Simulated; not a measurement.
# F4Ge, a composed functional: a self-consistent calculation at fixed positions

Program: an electronic-structure code (development build), plane waves with its own PAW datasets. The cell is a slab in vacuum. It was generated, and needn't be a real material.

## Input

Lengths are in Å, energies in eV and positions fractional. Keys for the starting density, mixing and convergence are left out.

```yaml
crystal:
  lattice:
    - [4.6581, 0.0, 0.0]
    - [-1.537096, -4.488651, 0.0]
    - [0.0, 0.0, 19.4789741]
  atoms:
    - { symbol: F, position: [0.074806, 0.059201, 0.50159374] }
    - { symbol: F, position: [0.549897, 0.918909, 0.43636795] }
    - { symbol: F, position: [0.903948, 0.547752, 0.43718486] }
    - { symbol: F, position: [0.551445, 0.562479, 0.56363205] }
    - { symbol: Ge, position: [0.905303, 0.902132, 0.43925199] }
kpoints:
  mp_grid: { grid: [4, 4, 1], shift: [0.5, 0.5, 0.0] }
magnetization:
  spin_polarized: false
scf:
  occupations: { method: fermi_dirac }
  lower_state_search: "off"
hamiltonian:
  pseudopotentials: { kind: paw }
  xc: { exchange: { rpbe: 0.89, rpw86: 0.11 }, correlation: lda }
efield:
  axis: 3
  dipole_correction: true
  amplitude: -0.205
basis:
  ecutwfc: 420
```

## Result

- Free energy: -7615.5713 eV per cell, -1523.1143 eV per atom (its zero depends on the PAW datasets)
- Energy extrapolated to zero smearing: -7615.4435 eV per cell
- Valence electrons: 42
- k-points at the start of the run: 8
- Spin: not polarised

Electrons near each atom are the smooth valence density's integral over a sphere (radii in Å: F 0.96, Ge 1.40). The spheres may overlap, only waves up to 11 Å⁻¹ are summed, and the values aren't ionic charges.

| Atom | Electrons |
|---|---|
| F 1 | 6.91 |
| F 2 | 6.76 |
| F 3 | 6.77 |
| F 4 | 6.41 |
| Ge 5 | 15.87 |

Long-wave Fourier components of the smooth valence density, as its integral over the cell times exp(-iG·r), in electrons:

| h k l | d, Å | Re | Im |
|---|---|---|---|
| 0 0 1 | 19.479 | -39.0 | -7.56 |
| 0 0 2 | 9.739 | 30.8 | 13.6 |
| 0 0 3 | 6.493 | -19.1 | -17.1 |
| 0 0 4 | 4.870 | 6.37 | 17.6 |
| 0 1 0 | 4.489 | 8.53 | 11.5 |
| 1 0 0 | 4.407 | 7.92 | 10.9 |
| 0 1 1 | 4.374 | -4.93 | -15.7 |
| 0 1 -1 | 4.374 | -11.7 | -4.98 |
| 1 0 1 | 4.298 | -4.08 | -15.0 |
| 1 0 -1 | 4.298 | -11.4 | -4.45 |
| 0 1 2 | 4.077 | 1.56 | 17.0 |
| 0 1 -2 | 4.077 | 13.8 | -2.47 |
| 1 0 2 | 4.015 | 0.61 | 16.2 |
| 1 0 -2 | 4.015 | 13.9 | -2.92 |

This state isn't known to be the ground state.
